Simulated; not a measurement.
# NaCoZr2F11, a composed functional +U: a self-consistent calculation at fixed positions

Program: an electronic-structure code (development build), plane waves with its own PAW datasets. The cell is strained, with displaced atoms. It was generated, and needn't be a real material.

## Input

Lengths are in Å, energies in eV and positions fractional. Keys for the starting density, mixing and convergence are left out.

```yaml
crystal:
  lattice:
    - [4.40739, 3.373666, -0.064844]
    - [4.471819, -3.460569, -0.065955]
    - [3.458482, -0.034017, -6.967968]
  atoms:
    - { symbol: Na, position: [0.991785, 0.995615, 0.994523] }
    - { symbol: Co, position: [0.998051, 0.991718, 0.490691] }
    - { symbol: Zr, position: [0.527671, 0.490504, 0.77423] }
    - { symbol: Zr, position: [0.497121, 0.503537, 0.213858] }
    - { symbol: F, position: [0.505251, 0.491709, 0.512393] }
    - { symbol: F, position: [0.314323, 0.658408, 0.00742] }
    - { symbol: F, position: [0.668094, 0.32251, 0.00298] }
    - { symbol: F, position: [0.221274, 0.259711, 0.347004] }
    - { symbol: F, position: [0.749859, 0.776294, 0.660797] }
    - { symbol: F, position: [0.270599, 0.267029, 0.884438] }
    - { symbol: F, position: [0.756902, 0.738186, 0.100431] }
    - { symbol: F, position: [0.225032, 0.832382, 0.68564] }
    - { symbol: F, position: [0.200615, 0.771997, 0.312787] }
    - { symbol: F, position: [0.792496, 0.192925, 0.313252] }
    - { symbol: F, position: [0.823479, 0.21647, 0.681209] }
kpoints:
  mp_grid: { grid: [4, 4, 3], shift: [0.5, 0.0, 0.0] }
magnetization:
  spin_polarized: false
scf:
  occupations: { method: fermi_dirac }
  lower_state_search: "off"
hamiltonian:
  pseudopotentials: { kind: paw }
  xc: { exchange: { b88: 0.51, pbe: 0.49 }, correlation: pbe }
  hubbard:
    projectors: all-electron-ortho-atomic
    sites: [{ species: Co, l: d, u_eff: 3.56 }]
basis:
  ecutwfc: 420
```

## Result

- Free energy: -23913.7327 eV per cell, -1594.2488 eV per atom (its zero depends on the PAW datasets)
- Energy extrapolated to zero smearing: -23913.6679 eV per cell
- Valence electrons: 127
- k-points at the start of the run: 24
- Spin: not polarised

Electrons near each atom are the smooth valence density's integral over a sphere (radii in Å: Na 1.40, Co 1.39, Zr 1.40, F 0.96). The spheres may overlap, only waves up to 11 Å⁻¹ are summed, and the values aren't ionic charges.

| Atom | Electrons |
|---|---|
| Na 1 | 8.59 |
| Co 2 | 16.77 |
| Zr 3 | 10.45 |
| Zr 4 | 10.32 |
| F 5 | 6.73 |
| F 6 | 6.79 |
| F 7 | 6.82 |
| F 8 | 6.74 |
| F 9 | 6.77 |
| F 10 | 6.77 |
| F 11 | 6.76 |
| F 12 | 6.69 |
| F 13 | 6.74 |
| F 14 | 6.72 |
| F 15 | 6.73 |

Eigenvalues of the Hubbard occupation matrices (for one spin):

- Co 2 3d: 0.15 0.56 0.99 1.00 1.00

Long-wave Fourier components of the smooth valence density, as its integral over the cell times exp(-iG·r), in electrons:

| h k l | d, Å | Re | Im |
|---|---|---|---|
| 0 0 1 | 6.916 | -4.75 | 0.20 |
| 0 1 0 | 5.211 | -0.41 | -0.47 |
| 1 0 0 | 5.123 | 1.39 | 1.37 |
| 0 1 1 | 4.940 | -15.2 | 1.75 |
| 1 0 1 | 4.866 | -17.1 | -1.92 |
| 1 1 1 | 4.404 | -6.82 | 1.19 |
| 1 1 0 | 3.947 | 53.7 | 1.57 |
| 0 1 -1 | 3.664 | -12.0 | -0.88 |
| 1 0 -1 | 3.633 | -8.76 | 2.77 |
| 1 1 2 | 3.519 | 7.94 | 3.90 |
| 0 0 2 | 3.458 | 7.03 | -0.52 |
| 1 -1 0 | 3.417 | 36.2 | 0.34 |
| 0 1 2 | 3.392 | 36.6 | 2.85 |
| 1 0 2 | 3.368 | 36.7 | 4.47 |

This state isn't known to be the ground state.
